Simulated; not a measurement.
# Ga4Cl8H4, r2SCAN: a self-consistent calculation at fixed positions

Program: an electronic-structure code (development build), plane waves with its own PAW datasets. The cell is a known structure type with other elements put in, at an estimated volume, with no exact symmetry. It was generated, and needn't be a real material.

## Input

Lengths are in Å, energies in eV and positions fractional. Keys for the starting density, mixing and convergence are left out.

```yaml
crystal:
  lattice:
    - [6.33699469, 0.1214051, 0.04875327]
    - [3.05172125, -6.22514702, -0.00305307]
    - [0.54289212, -0.03353484, -9.80704808]
  atoms:
    - { symbol: Ga, position: [0.355819, 0.712176, 0.447923] }
    - { symbol: Ga, position: [0.921243, 0.735361, 0.063695] }
    - { symbol: Ga, position: [0.682522, 0.235906, 0.596476] }
    - { symbol: Ga, position: [0.086398, 0.252334, 0.926358] }
    - { symbol: Cl, position: [0.969196, 0.790468, 0.410055] }
    - { symbol: Cl, position: [0.239114, 0.780364, 0.081895] }
    - { symbol: Cl, position: [0.034266, 0.211984, 0.567493] }
    - { symbol: Cl, position: [0.763384, 0.222951, 0.910719] }
    - { symbol: Cl, position: [0.437965, 0.629746, 0.642615] }
    - { symbol: Cl, position: [0.911784, 0.633544, 0.854085] }
    - { symbol: Cl, position: [0.581807, 0.351849, 0.37118] }
    - { symbol: Cl, position: [0.051359, 0.359767, 0.152715] }
    - { symbol: H, position: [0.404578, 0.896161, 0.371805] }
    - { symbol: H, position: [0.695999, 0.894687, 0.114551] }
    - { symbol: H, position: [0.605521, 0.111116, 0.626016] }
    - { symbol: H, position: [0.286806, 0.113812, 0.861941] }
kpoints:
  mp_grid: { grid: [3, 3, 2], shift: [0.5, 0.0, 0.5] }
magnetization:
  spin_polarized: false
scf:
  occupations: { method: fermi_dirac }
  lower_state_search: "off"
hamiltonian:
  pseudopotentials: { kind: paw }
  xc: r2scan
basis:
  ecutwfc: 500
```

## Result

- Free energy: -23904.1907 eV per cell, -1494.0119 eV per atom (its zero depends on the PAW datasets)
- Energy extrapolated to zero smearing: -23904.1907 eV per cell
- Valence electrons: 112
- k-points at the start of the run: 9
- Spin: not polarised

Electrons near each atom are the smooth valence density's integral over a sphere (radii in Å: Ga 1.40, Cl 1.28, H 0.66). The spheres may overlap, only waves up to 11 Å⁻¹ are summed, and the values aren't ionic charges.

| Atom | Electrons |
|---|---|
| Ga 1 | 12.44 |
| Ga 2 | 12.35 |
| Ga 3 | 12.49 |
| Ga 4 | 12.37 |
| Cl 5 | 6.21 |
| Cl 6 | 6.24 |
| Cl 7 | 6.25 |
| Cl 8 | 6.27 |
| Cl 9 | 6.39 |
| Cl 10 | 6.27 |
| Cl 11 | 6.24 |
| Cl 12 | 6.20 |
| H 13 | 0.64 |
| H 14 | 0.71 |
| H 15 | 0.96 |
| H 16 | 0.77 |

Long-wave Fourier components of the smooth valence density, as its integral over the cell times exp(-iG·r), in electrons:

| h k l | d, Å | Re | Im |
|---|---|---|---|
| 0 0 1 | 9.811 | -0.60 | 3.35 |
| 0 1 0 | 6.282 | -10.4 | -0.94 |
| 1 0 0 | 5.739 | 18.5 | 2.69 |
| 1 1 0 | 5.566 | 18.0 | -1.01 |
| 0 1 1 | 5.311 | 18.5 | 1.18 |
| 0 1 -1 | 5.270 | -17.9 | -0.63 |
| 1 0 1 | 5.041 | 23.3 | -1.57 |
| 1 1 1 | 4.939 | -24.8 | 1.26 |
| 0 0 2 | 4.905 | 33.0 | -1.23 |
| 1 0 -1 | 4.871 | 39.2 | 1.46 |
| 1 1 -1 | 4.749 | -38.4 | -2.62 |
| 0 1 2 | 3.882 | 2.90 | 3.01 |
| 0 1 -2 | 3.850 | 1.41 | 5.89 |
| 1 0 2 | 3.804 | 15.1 | -1.75 |

This state isn't known to be the ground state.
